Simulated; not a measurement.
# RbNbO3, a composed functional: a self-consistent calculation at fixed positions

Program: an electronic-structure code (development build), plane waves with its own PAW datasets. The cell is disordered. It was generated, and needn't be a real material.

## Input

Lengths are in Å, energies in eV and positions fractional. Keys for the starting density, mixing and convergence are left out.

```yaml
crystal:
  lattice:
    - [3.657504, -0.881256, 0.359021]
    - [-0.474301, 5.050154, 0.473271]
    - [0.434835, 0.169953, 4.077064]
  atoms:
    - { symbol: Rb, position: [0.069952, 0.508718, 0.030041] }
    - { symbol: Nb, position: [0.658174, 0.87995, 0.374445] }
    - { symbol: O, position: [0.342859, 0.288429, 0.56627] }
    - { symbol: O, position: [0.294878, 0.093675, 0.151132] }
    - { symbol: O, position: [0.554796, 0.117179, 0.77665] }
kpoints:
  mp_grid: { grid: [5, 4, 5], shift: [0.0, 0.5, 0.5] }
magnetization:
  spin_polarized: false
scf:
  occupations: { method: fermi_dirac }
  lower_state_search: "off"
hamiltonian:
  pseudopotentials: { kind: paw }
  xc:
    exchange: { pbe: { weight: 1.0, kappa: 0.531, mu: 0.234 } }
    correlation: lda
basis:
  ecutwfc: 420
```

## Result

- Free energy: -9625.0046 eV per cell, -1925.0009 eV per atom (its zero depends on the PAW datasets)
- Energy extrapolated to zero smearing: -9624.9335 eV per cell
- Valence electrons: 40
- k-points at the start of the run: 50
- Spin: not polarised

Electrons near each atom are the smooth valence density's integral over a sphere (radii in Å: Rb 1.40, Nb 1.40, O 0.95). The spheres may overlap, only waves up to 11 Å⁻¹ are summed, and the values aren't ionic charges.

| Atom | Electrons |
|---|---|
| Rb 1 | 7.64 |
| Nb 2 | 11.16 |
| O 3 | 5.51 |
| O 4 | 5.61 |
| O 5 | 5.57 |

Long-wave Fourier components of the smooth valence density, as the integral over the cell of the density times exp(-iG·r), in electrons:

| h k l | d, Å | Re | Im |
|---|---|---|---|
| 0 1 0 | 4.746 | 7.76 | -4.81 |
| 0 0 1 | 3.954 | -1.53 | -4.26 |
| 1 0 0 | 3.486 | -8.17 | -2.56 |
| 1 -1 0 | 3.428 | -1.50 | 1.64 |
| 0 1 1 | 3.379 | 1.83 | -4.51 |
| 1 0 1 | 2.995 | 7.39 | -6.62 |
| 0 1 -1 | 2.783 | -8.94 | 1.91 |
| 1 -1 1 | 2.721 | -4.40 | -7.46 |
| 1 -1 -1 | 2.477 | -9.40 | -0.73 |
| 1 1 0 | 2.438 | -14.7 | 6.17 |
| 1 -2 0 | 2.379 | 8.39 | 0.39 |
| 1 1 1 | 2.379 | -3.56 | 0.83 |
| 0 2 0 | 2.373 | 1.78 | -0.35 |
| 1 0 -1 | 2.350 | 5.34 | -1.47 |

This state isn't known to be the ground state.
